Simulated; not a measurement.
# O2Be2Br6, revPBE: a self-consistent calculation at fixed positions

Program: an electronic-structure code (development build), plane waves with its own PAW datasets. The cell is a known structure type with other elements put in, then strained and with its atoms displaced. It was generated, and needn't be a real material.

## Input

Lengths are in Å, energies in eV and positions fractional. Keys for the starting density, mixing and convergence are left out.

```yaml
crystal:
  lattice:
    - [-0.009128, 3.714398, 0.012]
    - [8.088458, -1.877138, -0.025941]
    - [3.602772, -0.035338, -8.221161]
  atoms:
    - { symbol: O, position: [0.698617, 0.420974, 0.594107] }
    - { symbol: O, position: [0.236503, 0.526273, 0.433856] }
    - { symbol: Be, position: [0.229946, 0.39379, 0.671673] }
    - { symbol: Be, position: [0.792052, 0.614776, 0.337762] }
    - { symbol: Br, position: [0.309421, 0.682777, 0.733778] }
    - { symbol: Br, position: [0.687063, 0.311358, 0.241726] }
    - { symbol: Br, position: [0.649869, 0.250424, 0.916114] }
    - { symbol: Br, position: [0.365283, 0.761015, 0.112923] }
    - { symbol: Br, position: [0.061364, 0.078064, 0.647031] }
    - { symbol: Br, position: [0.961985, 0.924955, 0.349833] }
kpoints:
  mp_grid: { grid: [5, 3, 3], shift: [0.0, 0.0, 0.0] }
magnetization:
  spin_polarized: false
scf:
  occupations: { method: fermi_dirac }
  lower_state_search: "off"
hamiltonian:
  pseudopotentials: { kind: paw }
  xc: revpbe
basis:
  ecutwfc: 420
```

## Result

- Free energy: -18044.6502 eV per cell, -1804.4650 eV per atom (its zero depends on the PAW datasets)
- Energy extrapolated to zero smearing: -18044.3844 eV per cell
- Valence electrons: 58
- k-points at the start of the run: 23
- Spin: not polarised

Electrons near each atom are the smooth valence density's integral over a sphere (radii in Å: O 0.95, Be 1.31, Br 1.40). The spheres may overlap, only waves up to 11 Å⁻¹ are summed, and the values aren't ionic charges.

| Atom | Electrons |
|---|---|
| O 1 | 5.40 |
| O 2 | 5.40 |
| Be 3 | 1.70 |
| Be 4 | 1.36 |
| Br 5 | 5.82 |
| Br 6 | 5.78 |
| Br 7 | 5.82 |
| Br 8 | 5.87 |
| Br 9 | 5.81 |
| Br 10 | 5.84 |

Long-wave Fourier components of the smooth valence density, as its integral over the cell times exp(-iG·r), in electrons:

| h k l | d, Å | Re | Im |
|---|---|---|---|
| 0 0 1 | 8.212 | -9.34 | -0.07 |
| 0 1 0 | 7.396 | -6.65 | -1.89 |
| 0 1 1 | 7.103 | 8.42 | -1.21 |
| 0 1 -1 | 4.642 | 1.60 | 1.20 |
| 0 1 2 | 4.428 | -2.44 | -1.15 |
| 0 0 2 | 4.106 | -3.58 | -2.80 |
| 0 2 1 | 4.037 | -8.52 | -0.50 |
| 0 2 0 | 3.698 | -0.94 | 2.75 |
| 1 -1 0 | 3.604 | -5.26 | -0.36 |
| 1 0 0 | 3.601 | -1.26 | -0.71 |
| 0 2 2 | 3.552 | 5.69 | 2.65 |
| 1 -1 -1 | 3.435 | -7.19 | -1.14 |
| 1 0 1 | 3.415 | -5.07 | 1.13 |
| 1 0 -1 | 3.192 | -6.68 | 2.42 |

This state isn't known to be the ground state.
